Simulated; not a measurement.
# Ca10Si6, r2SCAN: a self-consistent calculation at fixed positions

Program: an electronic-structure code (development build), plane waves with its own PAW datasets. The cell is a slab in vacuum. It was generated, and needn't be a real material.

## Input

Lengths are in Å, energies in eV and positions fractional. Keys for the starting density, mixing and convergence are left out.

```yaml
crystal:
  lattice:
    - [7.846014, 0.0, 0.0]
    - [-0.021237, 7.712677, 0.0]
    - [0.0, 0.0, 22.70633654]
  atoms:
    - { symbol: Ca, position: [0.485393, 0.369099, 0.37434484] }
    - { symbol: Ca, position: [0.009478, 0.529525, 0.38489824] }
    - { symbol: Ca, position: [0.117507, 0.041125, 0.38123577] }
    - { symbol: Ca, position: [0.611916, 0.897957, 0.37525253] }
    - { symbol: Ca, position: [0.639005, 0.866042, 0.55486711] }
    - { symbol: Ca, position: [0.132527, 0.061693, 0.5547359] }
    - { symbol: Ca, position: [0.002984, 0.517222, 0.54804612] }
    - { symbol: Ca, position: [0.511568, 0.406874, 0.56680186] }
    - { symbol: Si, position: [0.698604, 0.576093, 0.46753451] }
    - { symbol: Si, position: [0.177553, 0.329464, 0.47425962] }
    - { symbol: Si, position: [0.945741, 0.798563, 0.48228605] }
    - { symbol: Si, position: [0.419524, 0.104246, 0.47350333] }
    - { symbol: Si, position: [0.313788, 0.730823, 0.62565516] }
    - { symbol: Si, position: [0.797685, 0.21502, 0.62093144] }
    - { symbol: Ca, position: [0.798894, 0.227034, 0.46605727] }
    - { symbol: Ca, position: [0.344566, 0.692904, 0.47611536] }
kpoints:
  mp_grid: { grid: [3, 3, 1], shift: [0.5, 0.0, 0.0] }
magnetization:
  spin_polarized: false
scf:
  occupations: { method: fermi_dirac }
  lower_state_search: "off"
hamiltonian:
  pseudopotentials: { kind: paw }
  xc: r2scan
efield:
  axis: 3
  dipole_correction: true
  amplitude: -0.009
basis:
  ecutwfc: 500
```

## Result

- Free energy: -22049.6847 eV per cell, -1378.1053 eV per atom (its zero depends on the PAW datasets)
- Energy extrapolated to zero smearing: -22049.4095 eV per cell
- Valence electrons: 124
- k-points at the start of the run: 5
- Spin: not polarised

Electrons near each atom are the smooth valence density's integral over a sphere (radii in Å: Ca 1.40, Si 1.40). The spheres may overlap, only waves up to 11 Å⁻¹ are summed, and the values aren't ionic charges.

| Atom | Electrons |
|---|---|
| Ca 1 | 8.35 |
| Ca 2 | 8.40 |
| Ca 3 | 8.33 |
| Ca 4 | 8.31 |
| Ca 5 | 8.41 |
| Ca 6 | 8.44 |
| Ca 7 | 8.57 |
| Ca 8 | 8.41 |
| Si 9 | 3.31 |
| Si 10 | 3.38 |
| Si 11 | 3.22 |
| Si 12 | 3.21 |
| Si 13 | 2.80 |
| Si 14 | 2.85 |
| Ca 15 | 8.50 |
| Ca 16 | 8.48 |

Long-wave Fourier components of the smooth valence density, as its integral over the cell times exp(-iG·r), in electrons:

| h k l | d, Å | Re | Im |
|---|---|---|---|
| 0 0 1 | 22.706 | -106 | -14.0 |
| 0 0 2 | 11.353 | 62.4 | 17.2 |
| 1 0 0 | 7.846 | -1.76 | 0.02 |
| 0 1 0 | 7.713 | -3.61 | -3.20 |
| 0 0 3 | 7.569 | -17.0 | -6.97 |
| 1 0 1 | 7.416 | 0.08 | -0.29 |
| 1 0 -1 | 7.416 | 1.26 | -0.05 |
| 0 1 1 | 7.303 | 2.16 | 1.46 |
| 0 1 -1 | 7.303 | 5.42 | 3.26 |
| 1 0 2 | 6.455 | 2.55 | 1.26 |
| 1 0 -2 | 6.455 | 0.82 | -0.34 |
| 0 1 2 | 6.380 | -1.77 | 0.83 |
| 0 1 -2 | 6.380 | -6.30 | -1.38 |
| 0 0 4 | 5.677 | -10.9 | -10.4 |

This state isn't known to be the ground state.
